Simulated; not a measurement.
# Sr2F2Bi2S4, a composed functional: a self-consistent calculation at fixed positions

Program: an electronic-structure code (development build), plane waves with its own PAW datasets. The cell is a slab in vacuum. It was generated, and needn't be a real material.

## Input

Lengths are in Å, energies in eV and positions fractional. Keys for the starting density, mixing and convergence are left out.

```yaml
crystal:
  lattice:
    - [4.079779, 0.0, 0.0]
    - [-0.045437, -14.403939, 0.0]
    - [0.0, 0.0, 20.48715906]
  atoms:
    - { symbol: Sr, position: [0.288259, 0.069367, 0.47153113] }
    - { symbol: Sr, position: [0.7252, 0.832458, 0.5258083] }
    - { symbol: F, position: [0.78569, 0.964647, 0.45495638] }
    - { symbol: F, position: [0.198473, 0.95191, 0.56187132] }
    - { symbol: Bi, position: [0.282679, 0.564886, 0.5655926] }
    - { symbol: Bi, position: [0.781339, 0.370396, 0.41489403] }
    - { symbol: S, position: [0.237361, 0.339703, 0.53093864] }
    - { symbol: S, position: [0.792521, 0.590792, 0.47549469] }
    - { symbol: S, position: [0.32545, 0.793616, 0.41526622] }
    - { symbol: S, position: [0.797342, 0.11477, 0.58510597] }
kpoints:
  mp_grid: { grid: [5, 2, 1], shift: [0.5, 0.5, 0.0] }
magnetization:
  spin_polarized: false
scf:
  occupations: { method: fermi_dirac }
  lower_state_search: "off"
hamiltonian:
  pseudopotentials: { kind: paw }
  xc: { exchange: r2scan, correlation: pbesol }
efield:
  axis: 3
  dipole_correction: true
  amplitude: 0.173
basis:
  ecutwfc: 500
```

## Result

- Free energy: -37233.3047 eV per cell, -3723.3305 eV per atom (its zero depends on the PAW datasets)
- Energy extrapolated to zero smearing: -37233.1072 eV per cell
- Valence electrons: 88
- k-points at the start of the run: 5
- Spin: not polarised

Electrons near each atom are the smooth valence density's integral over a sphere (radii in Å: Sr 1.40, F 0.96, Bi 1.40, S 1.32). The spheres may overlap, only waves up to 11 Å⁻¹ are summed, and the values aren't ionic charges.

| Atom | Electrons |
|---|---|
| Sr 1 | 7.93 |
| Sr 2 | 7.96 |
| F 3 | 6.74 |
| F 4 | 6.69 |
| Bi 5 | 12.59 |
| Bi 6 | 12.54 |
| S 7 | 4.89 |
| S 8 | 5.04 |
| S 9 | 5.02 |
| S 10 | 4.92 |

Long-wave Fourier components of the smooth valence density, as the integral over the cell of the density times exp(-iG·r), in electrons:

| h k l | d, Å | Re | Im |
|---|---|---|---|
| 0 0 1 | 20.487 | -80.4 | -0.89 |
| 0 1 0 | 14.404 | 1.71 | 3.07 |
| 0 1 1 | 11.783 | -5.76 | -2.21 |
| 0 1 -1 | 11.783 | 0.79 | -4.90 |
| 0 0 2 | 10.244 | 60.1 | 0.82 |
| 0 1 2 | 8.348 | 10.4 | 3.22 |
| 0 1 -2 | 8.348 | -1.44 | 6.15 |
| 0 2 0 | 7.202 | 17.0 | 8.84 |
| 0 0 3 | 6.829 | -33.9 | 0.50 |
| 0 2 1 | 6.794 | -6.25 | -2.94 |
| 0 2 -1 | 6.794 | -26.1 | -12.4 |
| 0 1 3 | 6.171 | -14.1 | -5.85 |
| 0 1 -3 | 6.171 | 0.67 | -5.56 |
| 0 2 2 | 5.892 | -2.12 | -2.89 |

This state isn't known to be the ground state.
